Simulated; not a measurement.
# LuSn3, a composed functional: a self-consistent calculation at fixed positions

Program: an electronic-structure code (development build), plane waves with its own PAW datasets. The cell is a known structure type with other elements put in, at an estimated volume, with no exact symmetry. It was generated, and needn't be a real material.

## Input

Lengths are in Å, energies in eV and positions fractional. Keys for the starting density, mixing and convergence are left out.

```yaml
crystal:
  lattice:
    - [4.61165737, -0.00753257, 0.01090265]
    - [-0.00753257, 4.61301497, -0.00107352]
    - [0.01090265, -0.00107352, 4.62910977]
  atoms:
    - { symbol: Lu, position: [0.993416, 0.998415, 0.047522] }
    - { symbol: Sn, position: [0.026619, 0.493425, 0.488994] }
    - { symbol: Sn, position: [0.526822, 0.008498, 0.506092] }
    - { symbol: Sn, position: [0.478449, 0.529104, 0.03531] }
kpoints:
  mp_grid: { grid: [4, 4, 4], shift: [0.0, 0.0, 0.5] }
magnetization:
  spin_polarized: false
scf:
  occupations: { method: gaussian, width: 0.1511 }
  lower_state_search: "off"
hamiltonian:
  pseudopotentials: { kind: paw }
  xc: { exchange: r2scan, correlation: pbe }
basis:
  ecutwfc: 500
```

## Result

- Free energy: -32856.8865 eV per cell, -8214.2216 eV per atom (its zero depends on the PAW datasets)
- Energy extrapolated to zero smearing: -32856.8697 eV per cell
- Valence electrons: 67
- k-points at the start of the run: 32
- Spin: not polarised

Electrons near each atom are the smooth valence density's integral over a sphere (radii in Å: Lu 1.40, Sn 1.40). The spheres may overlap, only waves up to 11 Å⁻¹ are summed, and the values aren't ionic charges.

| Atom | Electrons |
|---|---|
| Lu 1 | 22.83 |
| Sn 2 | 12.28 |
| Sn 3 | 12.26 |
| Sn 4 | 12.29 |

Long-wave Fourier components of the smooth valence density, as the integral over the cell of the density times exp(-iG·r), in electrons:

| h k l | d, Å | Re | Im |
|---|---|---|---|
| 0 0 1 | 4.629 | 8.81 | -8.86 |
| 0 1 0 | 4.613 | 10.1 | 1.17 |
| 1 0 0 | 4.612 | 10.0 | -0.57 |
| 1 0 1 | 3.275 | 8.42 | -4.79 |
| 0 1 -1 | 3.268 | 8.28 | 5.06 |
| 0 1 1 | 3.267 | 9.06 | 0.08 |
| 1 -1 0 | 3.267 | 8.95 | 6.10 |
| 1 0 -1 | 3.259 | 8.77 | 3.89 |
| 1 1 0 | 3.256 | 9.39 | 3.54 |
| 1 -1 1 | 2.674 | 37.1 | -5.66 |
| 1 1 1 | 2.667 | 36.8 | -8.14 |
| 1 -1 -1 | 2.664 | 35.5 | 6.35 |
| 1 1 -1 | 2.659 | 36.3 | 3.99 |
| 0 0 2 | 2.314 | 29.9 | -10.4 |

This state isn't known to be the ground state.
